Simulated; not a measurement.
# Si2Er2Al, revPBE: a self-consistent calculation at fixed positions

Program: an electronic-structure code (development build), plane waves with its own PAW datasets. The cell is disordered. It was generated, and needn't be a real material.

## Input

Lengths are in Å, energies in eV and positions fractional. Keys for the starting density, mixing and convergence are left out.

```yaml
crystal:
  lattice:
    - [4.297531, 0.352346, 0.052367]
    - [-0.609879, 4.717403, -0.597248]
    - [0.38054, 0.078675, 5.112123]
  atoms:
    - { symbol: Si, position: [0.457066, 0.783578, 0.325856] }
    - { symbol: Si, position: [0.203327, 0.204265, 0.572295] }
    - { symbol: Er, position: [0.510993, 0.255196, 0.034011] }
    - { symbol: Er, position: [0.886347, 0.704208, 0.686789] }
    - { symbol: Al, position: [0.977685, 0.940606, 0.208127] }
kpoints:
  mp_grid: { grid: [4, 4, 4], shift: [0.5, 0.5, 0.5] }
magnetization:
  spin_polarized: false
scf:
  occupations: { method: cold, width: 0.0131 }
  lower_state_search: "off"
hamiltonian:
  pseudopotentials: { kind: paw }
  xc: revpbe
basis:
  ecutwfc: 420
```

## Result

- Free energy: -26003.5921 eV per cell, -5200.7184 eV per atom (its zero depends on the PAW datasets)
- Energy extrapolated to zero smearing: -26003.5923 eV per cell
- Valence electrons: 55
- k-points at the start of the run: 32
- Spin: not polarised

Electrons near each atom are the smooth valence density's integral over a sphere (radii in Å: Si 1.40, Er 1.40, Al 1.40). The spheres may overlap, only waves up to 11 Å⁻¹ are summed, and the values aren't ionic charges.

| Atom | Electrons |
|---|---|
| Si 1 | 3.58 |
| Si 2 | 3.42 |
| Er 3 | 20.18 |
| Er 4 | 20.19 |
| Al 5 | 2.55 |

Long-wave Fourier components of the smooth valence density, as its integral over the cell times exp(-iG·r), in electrons:

| h k l | d, Å | Re | Im |
|---|---|---|---|
| 0 0 1 | 5.073 | 7.83 | 10.3 |
| 0 1 0 | 4.757 | -2.93 | -0.11 |
| 1 0 0 | 4.293 | -4.28 | 10.1 |
| 0 1 -1 | 3.688 | 16.3 | -16.1 |
| 1 0 1 | 3.419 | -28.3 | 13.6 |
| 0 1 1 | 3.287 | -13.8 | -24.8 |
| 1 -1 0 | 3.249 | 7.30 | -28.1 |
| 1 0 -1 | 3.152 | -10.2 | -15.9 |
| 1 1 0 | 3.128 | -11.5 | 21.3 |
| 1 -1 1 | 2.930 | 6.33 | -3.33 |
| 1 1 -1 | 2.682 | 10.5 | 22.2 |
| 1 1 1 | 2.644 | 2.07 | -0.22 |
| 1 -1 -1 | 2.576 | -11.6 | -13.9 |
| 0 0 2 | 2.537 | 2.61 | -14.7 |

This state isn't known to be the ground state.
